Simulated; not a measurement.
# Rb8I8Be, PBEsol: a self-consistent calculation at fixed positions

Program: an electronic-structure code (development build), plane waves with its own PAW datasets. The cell is a crystal's, with a point defect. It was generated, and needn't be a real material.

## Input

Lengths are in Å, energies in eV and positions fractional. Keys for the starting density, mixing and convergence are left out.

```yaml
crystal:
  lattice:
    - [-7.465232, -0.065662, 0.056734]
    - [-3.752055, 7.510704, 11.28531]
    - [3.826645, 7.564905, -3.773041]
  atoms:
    - { symbol: Rb, position: [0.00096, 0.991771, 0.006183] }
    - { symbol: Rb, position: [0.494289, 0.4952, 0.489874] }
    - { symbol: Rb, position: [0.73433, 0.757829, 0.235995] }
    - { symbol: Rb, position: [0.619708, 0.130749, 0.379119] }
    - { symbol: Rb, position: [0.254496, 0.255793, 0.7593] }
    - { symbol: Rb, position: [0.873672, 0.380391, 0.115471] }
    - { symbol: Rb, position: [0.127679, 0.620058, 0.874654] }
    - { symbol: Rb, position: [0.381804, 0.864672, 0.637802] }
    - { symbol: I, position: [0.367875, 0.382821, 0.102157] }
    - { symbol: I, position: [0.255718, 0.751277, 0.237115] }
    - { symbol: I, position: [0.888839, 0.868803, 0.628682] }
    - { symbol: I, position: [0.516276, 0.992079, 0.98913] }
    - { symbol: I, position: [0.115726, 0.123577, 0.384815] }
    - { symbol: I, position: [0.765172, 0.245445, 0.760677] }
    - { symbol: I, position: [0.016525, 0.50963, 0.493363] }
    - { symbol: I, position: [0.639021, 0.620849, 0.877238] }
    - { symbol: Be, position: [0.60513, 0.584332, 0.097062] }
kpoints:
  mp_grid: { grid: [3, 2, 2], shift: [0.5, 0.0, 0.5] }
magnetization:
  spin_polarized: false
scf:
  occupations: { method: fermi_dirac }
  lower_state_search: "off"
hamiltonian:
  pseudopotentials: { kind: paw }
  xc: pbesol
basis:
  ecutwfc: 420
```

## Result

- Free energy: -85303.4311 eV per cell, -5017.8489 eV per atom (its zero depends on the PAW datasets)
- Energy extrapolated to zero smearing: -85303.4281 eV per cell
- Valence electrons: 210
- k-points at the start of the run: 6
- Spin: not polarised

Electrons near each atom are the smooth valence density's integral over a sphere (radii in Å: Rb 1.40, I 1.40, Be 1.31). The spheres may overlap, only waves up to 11 Å⁻¹ are summed, and the values aren't ionic charges.

| Atom | Electrons |
|---|---|
| Rb 1 | 7.44 |
| Rb 2 | 7.44 |
| Rb 3 | 7.46 |
| Rb 4 | 7.43 |
| Rb 5 | 7.44 |
| Rb 6 | 7.45 |
| Rb 7 | 7.45 |
| Rb 8 | 7.44 |
| I 9 | 15.12 |
| I 10 | 15.11 |
| I 11 | 15.12 |
| I 12 | 15.13 |
| I 13 | 15.11 |
| I 14 | 15.12 |
| I 15 | 15.11 |
| I 16 | 15.21 |
| Be 17 | 1.63 |

Long-wave Fourier components of the smooth valence density, as its integral over the cell times exp(-iG·r), in electrons:

| h k l | d, Å | Re | Im |
|---|---|---|---|
| 0 1 0 | 13.438 | -3.11 | 3.94 |
| 0 0 1 | 8.340 | 6.67 | 1.92 |
| 0 1 1 | 7.534 | -0.58 | 3.10 |
| 1 0 -1 | 6.735 | -4.20 | 2.12 |
| 0 2 0 | 6.719 | 1.52 | 0.12 |
| 0 1 -1 | 6.710 | -5.00 | -0.72 |
| 1 1 0 | 6.642 | 1.60 | 1.27 |
| 1 1 -1 | 6.583 | 1.58 | 0.58 |
| 1 0 0 | 6.464 | 1.34 | 0.50 |
| 0 2 1 | 5.596 | -0.31 | 3.15 |
| 1 -1 -1 | 5.583 | -1.19 | 2.26 |
| 1 2 0 | 5.549 | 2.35 | -3.15 |
| 1 2 -1 | 5.331 | -0.64 | 6.26 |
| 1 -1 0 | 5.251 | 1.30 | 4.39 |

This state isn't known to be the ground state.
